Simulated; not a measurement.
# Mg2I4, PBE: a self-consistent calculation at fixed positions

Program: an electronic-structure code (development build), plane waves with its own PAW datasets. The cell is a slab in vacuum. It was generated, and needn't be a real material.

## Input

Lengths are in Å, energies in eV and positions fractional. Keys for the starting density, mixing and convergence are left out.

```yaml
crystal:
  lattice:
    - [6.958711, 0.0, 0.0]
    - [0.010541, -4.114661, 0.0]
    - [0.0, 0.0, 16.219209]
  atoms:
    - { symbol: Mg, position: [0.004486, 0.74587, 0.113636] }
    - { symbol: Mg, position: [0.005486, 0.245752, 0.337137] }
    - { symbol: I, position: [0.248014, 0.240243, 0.187507] }
    - { symbol: I, position: [0.264727, 0.738886, 0.410574] }
    - { symbol: I, position: [0.758353, 0.245115, 0.034731] }
    - { symbol: I, position: [0.750128, 0.747703, 0.262383] }
kpoints:
  mp_grid: { grid: [3, 5, 1], shift: [0.0, 0.5, 0.0] }
magnetization:
  spin_polarized: false
scf:
  occupations: { method: fermi_dirac }
  lower_state_search: "off"
hamiltonian:
  pseudopotentials: { kind: paw }
  xc: pbe
basis:
  ecutwfc: 420
```

## Result

- Free energy: -33904.6896 eV per cell, -5650.7816 eV per atom (its zero depends on the PAW datasets)
- Energy extrapolated to zero smearing: -33904.6896 eV per cell
- Valence electrons: 88
- k-points at the start of the run: 8
- Spin: not polarised

Electrons near each atom are the smooth valence density's integral over a sphere (radii in Å: Mg 1.40, I 1.40). The spheres may overlap, only waves up to 11 Å⁻¹ are summed, and the values aren't ionic charges.

| Atom | Electrons |
|---|---|
| Mg 1 | 8.71 |
| Mg 2 | 8.68 |
| I 3 | 15.12 |
| I 4 | 15.08 |
| I 5 | 15.09 |
| I 6 | 15.10 |

Long-wave Fourier components of the smooth valence density, as its integral over the cell times exp(-iG·r), in electrons:

| h k l | d, Å | Re | Im |
|---|---|---|---|
| 0 0 1 | 16.219 | 9.54 | -59.2 |
| 0 0 2 | 8.110 | -8.52 | -2.08 |
| 1 0 0 | 6.959 | 17.6 | -0.52 |
| 1 0 1 | 6.395 | 0.05 | 7.55 |
| 1 0 -1 | 6.395 | 8.17 | 33.5 |
| 0 0 3 | 5.406 | 6.93 | -11.2 |
| 1 0 2 | 5.281 | 3.88 | 0.37 |
| 1 0 -2 | 5.281 | -9.42 | 5.37 |
| 1 0 3 | 4.269 | -8.88 | 17.1 |
| 1 0 -3 | 4.269 | 16.6 | 29.8 |
| 0 1 0 | 4.115 | 0.10 | 0.00 |
| 0 0 4 | 4.055 | -0.09 | 0.14 |
| 0 1 1 | 3.988 | 4.48 | -18.7 |
| 0 1 -1 | 3.988 | -2.16 | -18.4 |

This state isn't known to be the ground state.
